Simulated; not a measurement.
# NSnCa3, r2SCAN: a self-consistent calculation at fixed positions

Program: an electronic-structure code (development build), plane waves with its own PAW datasets. The cell matches entry 1527235 of the Crystallography Open Database, at 1.027 times its volume per atom.

## Input

Lengths are in Å, energies in eV and positions fractional. Keys for the starting density, mixing and convergence are left out.

```yaml
crystal:
  lattice:
    - [4.990448, 0.0, 0.0]
    - [0.0, 4.990448, 0.0]
    - [0.0, 0.0, 4.990448]
  atoms:
    - { symbol: "N", position: [0.0, 0.0, 0.0] }
    - { symbol: Sn, position: [0.5, 0.5, 0.5] }
    - { symbol: Ca, position: [0.0, 0.5, 0.5] }
    - { symbol: Ca, position: [0.5, 0.0, 0.5] }
    - { symbol: Ca, position: [0.5, 0.5, 0.0] }
kpoints:
  mp_grid: { grid: [4, 4, 4], shift: [0.5, 0.5, 0.5] }
magnetization:
  spin_polarized: false
scf:
  occupations: { method: methfessel_paxton, width: 0.0237 }
  lower_state_search: "off"
hamiltonian:
  pseudopotentials: { kind: paw }
  xc: r2scan
basis:
  ecutwfc: 500
```

## Result

- Free energy: -11880.5382 eV per cell, -2376.1076 eV per atom (its zero depends on the PAW datasets)
- Energy extrapolated to zero smearing: -11880.5377 eV per cell
- Valence electrons: 49
- k-points at the start of the run: 4
- Spin: not polarised

Electrons near each atom are the smooth valence density's integral over a sphere (radii in Å: N 1.02, Sn 1.40, Ca 1.40). The spheres may overlap, only waves up to 11 Å⁻¹ are summed, and the values aren't ionic charges.

| Atom | Electrons |
|---|---|
| N 1 | 4.27 |
| Sn 2 | 13.23 |
| Ca 3 | 8.76 |
| Ca 4 | 8.76 |
| Ca 5 | 8.76 |

Long-wave Fourier components of the smooth valence density, as its integral over the cell times exp(-iG·r), in electrons:

| h k l | d, Å | Re | Im |
|---|---|---|---|
| 0 0 1 | 4.990 | -14.6 | 0.00 |
| 0 1 0 | 4.990 | -14.6 | 0.00 |
| 1 0 0 | 4.990 | -14.6 | 0.00 |
| 0 1 1 | 3.529 | 7.14 | 0.00 |
| 0 1 -1 | 3.529 | 7.14 | 0.00 |
| 1 0 1 | 3.529 | 7.14 | 0.00 |
| 1 0 -1 | 3.529 | 7.14 | 0.00 |
| 1 1 0 | 3.529 | 7.14 | 0.00 |
| 1 -1 0 | 3.529 | 7.14 | 0.00 |
| 1 1 1 | 2.881 | 11.6 | 0.00 |
| 1 1 -1 | 2.881 | 11.6 | 0.00 |
| 1 -1 1 | 2.881 | 11.6 | 0.00 |
| 1 -1 -1 | 2.881 | 11.6 | 0.00 |
| 0 0 2 | 2.495 | 23.6 | 0.00 |

This state isn't known to be the ground state.
